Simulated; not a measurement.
# Si2Pt2Th, r2SCAN: a self-consistent calculation at fixed positions

Program: an electronic-structure code (development build), plane waves with its own PAW datasets. The cell matches entry 1538199 of the Crystallography Open Database, at 0.974 times its volume per atom.

## Input

Lengths are in Å, energies in eV and positions fractional. Keys for the starting density, mixing and convergence are left out.

```yaml
crystal:
  lattice:
    - [0.0, 4.218062, 0.0]
    - [4.218062, 0.0, 0.0]
    - [2.109031, 2.109031, -4.849616]
  atoms:
    - { symbol: Si, position: [0.375, 0.375, 0.25] }
    - { symbol: Si, position: [0.625, 0.625, 0.75] }
    - { symbol: Pt, position: [0.75, 0.25, 0.5] }
    - { symbol: Pt, position: [0.25, 0.75, 0.5] }
    - { symbol: Th, position: [0.0, 0.0, 0.0] }
kpoints:
  mp_grid: { grid: [5, 5, 4], shift: [0.5, 0.5, 0.0] }
magnetization:
  spin_polarized: false
scf:
  occupations: { method: fermi_dirac }
  lower_state_search: "off"
hamiltonian:
  pseudopotentials: { kind: paw }
  xc: r2scan
basis:
  ecutwfc: 500
```

## Result

- Free energy: -39601.5765 eV per cell, -7920.3153 eV per atom (its zero depends on the PAW datasets)
- Energy extrapolated to zero smearing: -39601.5469 eV per cell
- Valence electrons: 56
- k-points at the start of the run: 33
- Spin: not polarised

Electrons near each atom are the smooth valence density's integral over a sphere (radii in Å: Si 1.40, Pt 1.40, Th 1.40). The spheres may overlap, only waves up to 11 Å⁻¹ are summed, and the values aren't ionic charges.

| Atom | Electrons |
|---|---|
| Si 1 | 3.93 |
| Si 2 | 3.93 |
| Pt 3 | 17.39 |
| Pt 4 | 17.39 |
| Th 5 | 8.52 |

Long-wave Fourier components of the smooth valence density, as its integral over the cell times exp(-iG·r), in electrons:

| h k l | d, Å | Re | Im |
|---|---|---|---|
| 0 0 1 | 4.850 | -21.9 | 0.00 |
| 0 1 0 | 3.868 | 3.13 | 0.00 |
| 0 1 1 | 3.868 | 3.13 | 0.00 |
| 1 0 0 | 3.868 | 3.13 | 0.00 |
| 1 0 1 | 3.868 | 3.13 | 0.00 |
| 1 1 1 | 2.983 | -15.9 | 0.00 |
| 1 -1 0 | 2.983 | -15.9 | 0.00 |
| 0 1 2 | 2.566 | 3.38 | 0.00 |
| 0 1 -1 | 2.566 | 3.39 | 0.00 |
| 1 0 2 | 2.566 | 3.38 | 0.00 |
| 1 0 -1 | 2.566 | 3.39 | 0.00 |
| 1 1 0 | 2.541 | 20.7 | 0.00 |
| 1 1 2 | 2.541 | 20.7 | 0.00 |
| 1 -1 1 | 2.541 | 20.7 | 0.00 |

This state isn't known to be the ground state.
